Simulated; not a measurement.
# Al6Ru4La2, r2SCAN: a self-consistent calculation at fixed positions

Program: an electronic-structure code (development build), plane waves with its own PAW datasets. The cell is a known structure type with other elements put in, at an estimated volume. It was generated, and needn't be a real material.

## Input

Lengths are in Å, energies in eV and positions fractional. Keys for the starting density, mixing and convergence are left out.

```yaml
crystal:
  lattice:
    - [5.179779, 3.988832, 0.0]
    - [5.179779, -3.988832, 0.0]
    - [0.0, 0.0, -5.231612]
  atoms:
    - { symbol: Al, position: [0.4758, 0.9178, 0.75] }
    - { symbol: Al, position: [0.5242, 0.0822, 0.25] }
    - { symbol: Al, position: [0.9178, 0.4758, 0.25] }
    - { symbol: Al, position: [0.0822, 0.5242, 0.75] }
    - { symbol: Ru, position: [0.2003, 0.2003, 0.0] }
    - { symbol: Ru, position: [0.7997, 0.7997, 0.5] }
    - { symbol: Ru, position: [0.7997, 0.7997, 0.0] }
    - { symbol: Ru, position: [0.2003, 0.2003, 0.5] }
    - { symbol: Al, position: [0.0601, 0.9399, 0.75] }
    - { symbol: Al, position: [0.9399, 0.0601, 0.25] }
    - { symbol: La, position: [0.6538, 0.3462, 0.75] }
    - { symbol: La, position: [0.3462, 0.6538, 0.25] }
kpoints:
  mp_grid: { grid: [3, 3, 4], shift: [0.5, 0.5, 0.5] }
magnetization:
  spin_polarized: false
scf:
  occupations: { method: fermi_dirac }
  lower_state_search: "off"
hamiltonian:
  pseudopotentials: { kind: paw }
  xc: r2scan
basis:
  ecutwfc: 500
```

## Result

- Free energy: -39341.1464 eV per cell, -3278.4289 eV per atom (its zero depends on the PAW datasets)
- Energy extrapolated to zero smearing: -39340.9871 eV per cell
- Valence electrons: 104
- k-points at the start of the run: 8
- Spin: not polarised

Electrons near each atom are the smooth valence density's integral over a sphere (radii in Å: Al 1.40, Ru 1.40, La 1.40). The spheres may overlap, only waves up to 11 Å⁻¹ are summed, and the values aren't ionic charges.

| Atom | Electrons |
|---|---|
| Al 1 | 2.52 |
| Al 2 | 2.52 |
| Al 3 | 2.52 |
| Al 4 | 2.52 |
| Ru 5 | 15.49 |
| Ru 6 | 15.49 |
| Ru 7 | 15.49 |
| Ru 8 | 15.49 |
| Al 9 | 2.59 |
| Al 10 | 2.59 |
| La 11 | 8.18 |
| La 12 | 8.18 |

Long-wave Fourier components of the smooth valence density, as its integral over the cell times exp(-iG·r), in electrons:

| h k l | d, Å | Re | Im |
|---|---|---|---|
| 0 1 0 | 6.321 | 11.3 | 0.00 |
| 1 0 0 | 6.321 | 11.3 | 0.00 |
| 1 1 0 | 5.180 | -30.8 | 0.00 |
| 0 1 1 | 4.030 | 7.32 | 0.00 |
| 0 1 -1 | 4.030 | -7.32 | 0.00 |
| 1 0 1 | 4.030 | -7.32 | 0.00 |
| 1 0 -1 | 4.030 | 7.32 | 0.00 |
| 1 -1 0 | 3.989 | 40.8 | 0.00 |
| 1 -1 1 | 3.172 | 7.98 | 0.00 |
| 1 -1 -1 | 3.172 | -7.98 | 0.00 |
| 1 2 0 | 3.169 | -35.9 | 0.00 |
| 2 1 0 | 3.169 | -35.9 | 0.00 |
| 0 2 0 | 3.160 | -33.2 | 0.00 |
| 2 0 0 | 3.160 | -33.2 | 0.00 |

This state isn't known to be the ground state.
